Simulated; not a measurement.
# Si4Ir4, PBE: a self-consistent calculation at fixed positions

Program: an electronic-structure code (development build), plane waves with its own PAW datasets. The cell is disordered. It was generated, and needn't be a real material.

## Input

Lengths are in Å, energies in eV and positions fractional. Keys for the starting density, mixing and convergence are left out.

```yaml
crystal:
  lattice:
    - [5.694231, 0.3315, 1.155877]
    - [-0.475574, 4.778847, -0.184278]
    - [0.792049, -0.705413, 4.397027]
  atoms:
    - { symbol: Si, position: [0.874936, 0.707217, 0.445652] }
    - { symbol: Si, position: [0.265757, 0.535634, 0.239666] }
    - { symbol: Si, position: [0.999074, 0.178662, 0.476121] }
    - { symbol: Si, position: [0.549403, 0.912115, 0.412634] }
    - { symbol: Ir, position: [0.330849, 0.369077, 0.672747] }
    - { symbol: Ir, position: [0.958344, 0.85445, 0.937756] }
    - { symbol: Ir, position: [0.386845, 0.957503, 0.998923] }
    - { symbol: Ir, position: [0.756994, 0.362424, 0.049041] }
kpoints:
  mp_grid: { grid: [4, 4, 4], shift: [0.0, 0.5, 0.0] }
magnetization:
  spin_polarized: false
scf:
  occupations: { method: fermi_dirac }
  lower_state_search: "off"
hamiltonian:
  pseudopotentials: { kind: paw }
  xc: pbe
basis:
  ecutwfc: 420
```

## Result

- Free energy: -50283.7785 eV per cell, -6285.4723 eV per atom (its zero depends on the PAW datasets)
- Energy extrapolated to zero smearing: -50283.6946 eV per cell
- Valence electrons: 84
- k-points at the start of the run: 32
- Spin: not polarised

Electrons near each atom are the smooth valence density's integral over a sphere (radii in Å: Si 1.40, Ir 1.40). The spheres may overlap, only waves up to 11 Å⁻¹ are summed, and the values aren't ionic charges.

| Atom | Electrons |
|---|---|
| Si 1 | 4.22 |
| Si 2 | 4.04 |
| Si 3 | 3.79 |
| Si 4 | 3.95 |
| Ir 5 | 16.14 |
| Ir 6 | 16.23 |
| Ir 7 | 16.19 |
| Ir 8 | 16.05 |

Long-wave Fourier components of the smooth valence density, as the integral over the cell of the density times exp(-iG·r), in electrons:

| h k l | d, Å | Re | Im |
|---|---|---|---|
| 1 0 0 | 5.437 | -1.56 | -3.77 |
| 0 1 0 | 4.697 | 3.37 | -3.98 |
| 0 0 1 | 4.137 | 25.0 | 8.24 |
| 1 0 1 | 4.055 | 14.5 | 9.26 |
| 1 1 0 | 3.607 | 1.05 | 4.74 |
| 1 -1 0 | 3.504 | 1.06 | -13.4 |
| 0 1 -1 | 3.481 | 10.0 | 7.27 |
| 1 -1 1 | 3.387 | -15.8 | -3.78 |
| 1 0 -1 | 2.843 | -5.62 | 8.69 |
| 0 1 1 | 2.828 | 12.4 | 4.28 |
| 1 1 1 | 2.828 | -5.17 | -12.5 |
| 2 0 1 | 2.765 | -7.40 | 12.0 |
| 2 0 0 | 2.719 | -3.99 | 22.2 |
| 1 1 -1 | 2.622 | 17.7 | -6.13 |

This state isn't known to be the ground state.
